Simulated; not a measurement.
# Cd4O6Cl2H2, PBE: a self-consistent calculation at fixed positions

Program: an electronic-structure code (development build), plane waves with its own PAW datasets. The cell is a stack of two films. It was generated, and needn't be a real material.

## Input

Lengths are in Å, energies in eV and positions fractional. Keys for the starting density, mixing and convergence are left out.

```yaml
crystal:
  lattice:
    - [3.795051, -0.00513, -0.00234]
    - [1.893081, 3.282073, 0.003039]
    - [-0.010545, 0.021906, 17.07605]
  atoms:
    - { symbol: Cd, position: [0.184796, 0.151465, 0.101722] }
    - { symbol: Cd, position: [0.577302, 0.455932, 0.298757] }
    - { symbol: O, position: [0.545505, 0.446706, 0.143345] }
    - { symbol: O, position: [0.85883, 0.786345, 0.349249] }
    - { symbol: O, position: [0.891575, 0.80237, 0.051783] }
    - { symbol: O, position: [0.233192, 0.119401, 0.246136] }
    - { symbol: Cd, position: [0.214986, 0.524511, 0.760196] }
    - { symbol: Cd, position: [0.568136, 0.859886, 0.47779] }
    - { symbol: Cl, position: [0.198244, 0.549457, 0.949108] }
    - { symbol: Cl, position: [0.526484, 0.910225, 0.671423] }
    - { symbol: O, position: [0.85517, 0.204103, 0.817126] }
    - { symbol: O, position: [0.873216, 0.24263, 0.535036] }
    - { symbol: H, position: [0.847444, 0.220199, 0.762284] }
    - { symbol: H, position: [0.898024, 0.20762, 0.476503] }
kpoints:
  mp_grid: { grid: [6, 6, 1], shift: [0.0, 0.5, 0.0] }
magnetization:
  spin_polarized: false
scf:
  occupations: { method: fermi_dirac }
  lower_state_search: "off"
hamiltonian:
  pseudopotentials: { kind: paw }
  xc: pbe
basis:
  ecutwfc: 420
```

## Result

- Free energy: -38603.5254 eV per cell, -2757.3947 eV per atom (its zero depends on the PAW datasets)
- Energy extrapolated to zero smearing: -38603.3788 eV per cell
- Valence electrons: 132
- k-points at the start of the run: 18
- Spin: not polarised

Electrons near each atom are the smooth valence density's integral over a sphere (radii in Å: Cd 1.40, O 0.95, Cl 1.28, H 0.66). The spheres may overlap, only waves up to 11 Å⁻¹ are summed, and the values aren't ionic charges.

| Atom | Electrons |
|---|---|
| Cd 1 | 18.65 |
| Cd 2 | 18.60 |
| O 3 | 5.39 |
| O 4 | 5.44 |
| O 5 | 5.37 |
| O 6 | 5.38 |
| Cd 7 | 18.63 |
| Cd 8 | 18.58 |
| Cl 9 | 5.99 |
| Cl 10 | 6.22 |
| O 11 | 5.77 |
| O 12 | 5.70 |
| H 13 | 1.19 |
| H 14 | 1.01 |

Long-wave Fourier components of the smooth valence density, as its integral over the cell times exp(-iG·r), in electrons:

| h k l | d, Å | Re | Im |
|---|---|---|---|
| 0 0 1 | 17.076 | -3.32 | -15.2 |
| 0 0 2 | 8.538 | -12.0 | -2.79 |
| 0 0 3 | 5.692 | -9.89 | -28.2 |
| 0 0 4 | 4.269 | 22.2 | -24.6 |
| 0 0 5 | 3.415 | -37.2 | 7.64 |
| 1 0 0 | 3.290 | -9.86 | -6.14 |
| 0 1 0 | 3.285 | -7.28 | -5.20 |
| 1 1 0 | 3.282 | -4.54 | -5.83 |
| 1 0 -1 | 3.232 | 11.1 | -36.9 |
| 1 0 1 | 3.229 | 29.8 | -9.90 |
| 0 1 1 | 3.227 | -12.7 | -20.1 |
| 0 1 -1 | 3.224 | 1.31 | -9.67 |
| 1 1 1 | 3.223 | -16.3 | 3.01 |
| 1 1 -1 | 3.223 | 26.4 | 10.9 |

This state isn't known to be the ground state.
